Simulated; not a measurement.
# CuPrO2, a composed functional: a self-consistent calculation at fixed positions

Program: an electronic-structure code (development build), plane waves with its own PAW datasets. The cell matches entry 9008170 of the Crystallography Open Database, at 1.029 times its volume per atom.

## Input

Lengths are in Å, energies in eV and positions fractional. Keys for the starting density, mixing and convergence are left out.

```yaml
crystal:
  lattice:
    - [1.89291, 3.27861, 0.0]
    - [-1.89291, 3.27861, 0.0]
    - [0.0, -2.18574, 5.751084]
  atoms:
    - { symbol: Cu, position: [0.0, 0.0, 0.0] }
    - { symbol: Pr, position: [0.5, 0.5, 0.5] }
    - { symbol: O, position: [0.108, 0.108, 0.324] }
    - { symbol: O, position: [0.892, 0.892, 0.676] }
kpoints:
  mp_grid: { grid: [3, 3, 2], shift: [0, 0, 0] }
magnetization:
  spin_polarized: false
scf:
  occupations: { method: fermi_dirac }
hamiltonian:
  pseudopotentials: { kind: paw }
  xc:
    exchange: hjs_pbesol
    correlation: pbesol
    exx: { coeff: 0.312, omega: 0.188 }
basis:
  ecutwfc: 420
```

## Result

The hybrid ran on the mesh above. Its free energy and density were then corrected to a 6×6×3 mesh, by adding the change that a PBEsol run showed between the two meshes.

- Free energy: -14606.2255 eV per cell, -3651.5564 eV per atom (its zero depends on the PAW datasets)
- Valence electrons: 44
- k-points at the start of the run: 8
- Spin: not polarised

Electrons near each atom are the smooth valence density's integral over a sphere (radii in Å: Cu 1.40, Pr 1.40, O 0.95). The spheres may overlap, only waves up to 11 Å⁻¹ are summed, and the values aren't ionic charges.

| Atom | Electrons |
|---|---|
| Cu 1 | 18.92 |
| Pr 2 | 10.38 |
| O 3 | 5.72 |
| O 4 | 5.72 |

Long-wave Fourier components of the smooth valence density, as its integral over the cell times exp(-iG·r), in electrons:

| h k l | d, Å | Re | Im |
|---|---|---|---|
| 0 0 1 | 5.751 | 2.47 | 0.00 |
| 0 1 0 | 3.221 | 16.3 | 0.00 |
| 1 0 0 | 3.221 | 16.3 | 0.00 |
| 1 1 -1 | 3.221 | 16.3 | 0.00 |
| 0 1 -1 | 3.065 | 22.4 | 0.00 |
| 1 0 -1 | 3.065 | 22.4 | 0.00 |
| 1 1 0 | 3.065 | 22.4 | 0.00 |
| 0 0 2 | 2.876 | 14.4 | 0.00 |
| 0 1 1 | 2.610 | 10.7 | 0.00 |
| 1 0 1 | 2.610 | 10.7 | 0.00 |
| 1 1 -2 | 2.610 | 10.7 | 0.00 |
| 0 1 -2 | 2.377 | 1.87 | 0.00 |
| 1 0 -2 | 2.377 | 1.87 | 0.00 |
| 1 1 1 | 2.377 | 1.87 | 0.00 |

A later search on this cell and these settings reached a state 68 meV per atom lower, so the state above isn't the ground state.
